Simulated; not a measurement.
# Li3LaBi2, a composed functional: a self-consistent calculation at fixed positions

Program: an electronic-structure code (development build), plane waves with its own PAW datasets. The cell is a known structure type with other elements put in, then strained and with its atoms displaced. It was generated, and needn't be a real material.

## Input

Lengths are in Å, energies in eV and positions fractional. Keys for the starting density, mixing and convergence are left out.

```yaml
crystal:
  lattice:
    - [2.285651, 4.040293, -0.067505]
    - [-2.304435, 4.051138, 0.012234]
    - [-0.12653, -0.050636, 7.411049]
  atoms:
    - { symbol: Li, position: [0.342193, 0.241507, 0.666371] }
    - { symbol: Li, position: [0.705866, 0.638872, 0.314463] }
    - { symbol: Li, position: [0.984108, 0.980403, 0.572753] }
    - { symbol: La, position: [0.013337, 0.03059, 0.014761] }
    - { symbol: Bi, position: [0.331769, 0.303661, 0.248524] }
    - { symbol: Bi, position: [0.692167, 0.667081, 0.757704] }
kpoints:
  mp_grid: { grid: [5, 5, 3], shift: [0.5, 0.0, 0.0] }
magnetization:
  spin_polarized: false
scf:
  occupations: { method: fermi_dirac }
  lower_state_search: "off"
hamiltonian:
  pseudopotentials: { kind: paw }
  xc:
    exchange: { pbe: { weight: 1.0, kappa: 0.718, mu: 0.2666 } }
    correlation: { pbe: { weight: 1.0, beta: 0.0348 } }
basis:
  ecutwfc: 420
```

## Result

- Free energy: -31932.3614 eV per cell, -5322.0602 eV per atom (its zero depends on the PAW datasets)
- Energy extrapolated to zero smearing: -31932.3563 eV per cell
- Valence electrons: 50
- k-points at the start of the run: 38
- Spin: not polarised

Electrons near each atom are the smooth valence density's integral over a sphere (radii in Å: Li 1.40, La 1.40, Bi 1.40). The spheres may overlap, only waves up to 11 Å⁻¹ are summed, and the values aren't ionic charges.

| Atom | Electrons |
|---|---|
| Li 1 | 2.94 |
| Li 2 | 2.82 |
| Li 3 | 2.58 |
| La 4 | 8.29 |
| Bi 5 | 13.15 |
| Bi 6 | 13.14 |

Long-wave Fourier components of the smooth valence density, as its integral over the cell times exp(-iG·r), in electrons:

| h k l | d, Å | Re | Im |
|---|---|---|---|
| 0 0 1 | 7.407 | 5.00 | 0.17 |
| 1 1 0 | 4.045 | -8.71 | -2.13 |
| 0 1 0 | 4.000 | -1.88 | -2.17 |
| 1 0 0 | 3.982 | -2.49 | 0.66 |
| 0 0 2 | 3.704 | -15.3 | -2.20 |
| 1 1 -1 | 3.571 | -7.43 | -2.15 |
| 1 0 -1 | 3.563 | 17.8 | -1.44 |
| 0 1 1 | 3.554 | -10.6 | -0.34 |
| 1 1 1 | 3.530 | 15.6 | -1.74 |
| 0 1 -1 | 3.486 | 17.1 | -0.68 |
| 1 0 1 | 3.455 | -9.70 | 1.06 |
| 1 0 -2 | 2.763 | 14.6 | 0.67 |
| 1 1 -2 | 2.751 | 12.3 | 1.70 |
| 0 1 2 | 2.749 | 7.74 | -3.25 |

This state isn't known to be the ground state.
